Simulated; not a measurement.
# Ge, LDA: a self-consistent calculation at fixed positions

Program: an electronic-structure code (development build), plane waves with its own PAW datasets. The system is an isolated atom, molecule or cluster in a periodic box.

## Input

Lengths are in Å, energies in eV and positions fractional. Keys for the starting density, mixing and convergence are left out.

```yaml
crystal:
  lattice:
    - [8.49368, 0.0, 0.0]
    - [0.0, 9.848152, 0.0]
    - [0.0, 0.0, 10.063031]
  atoms:
    - { symbol: Ge, position: [0.085817, 0.369816, 0.630717] }
kpoints:
  mp_grid: { grid: [1, 1, 1], shift: [0.0, 0.0, 0.0] }
magnetization:
  spin_polarized: false
scf:
  occupations: { method: fermi_dirac }
  lower_state_search: "off"
hamiltonian:
  pseudopotentials: { kind: paw }
  xc: lda
basis:
  ecutwfc: 420
```

## Result

- Free energy: -4210.9012 eV per cell, -4210.9012 eV per atom (its zero depends on the PAW datasets)
- Energy extrapolated to zero smearing: -4210.7102 eV per cell
- Valence electrons: 14
- k-points at the start of the run: 1
- Spin: not polarised

Electrons near each atom are the smooth valence density's integral over a sphere (radii in Å: Ge 1.40). The spheres may overlap, only waves up to 11 Å⁻¹ are summed, and the values aren't ionic charges.

| Atom | Electrons |
|---|---|
| Ge 1 | 12.33 |

Long-wave Fourier components of the smooth valence density, as its integral over the cell times exp(-iG·r), in electrons:

| h k l | d, Å | Re | Im |
|---|---|---|---|
| 0 0 1 | 10.063 | -9.10 | 9.78 |
| 0 1 0 | 9.848 | -9.12 | -9.73 |
| 1 0 0 | 8.494 | 11.3 | -6.74 |
| 0 1 1 | 7.038 | 12.8 | -0.04 |
| 0 1 -1 | 7.038 | -0.87 | 12.7 |
| 1 0 1 | 6.491 | -2.63 | 12.3 |
| 1 0 -1 | 6.491 | -12.1 | -3.51 |
| 1 1 0 | 6.432 | -12.1 | -3.46 |
| 1 -1 0 | 6.432 | -2.67 | 12.3 |
| 1 1 1 | 5.420 | 10.4 | -6.25 |
| 1 1 -1 | 5.420 | 5.49 | 10.8 |
| 1 -1 1 | 5.420 | -6.91 | -9.93 |
| 1 -1 -1 | 5.420 | 10.4 | -6.18 |
| 0 0 2 | 5.032 | -0.85 | -11.8 |

This state isn't known to be the ground state.
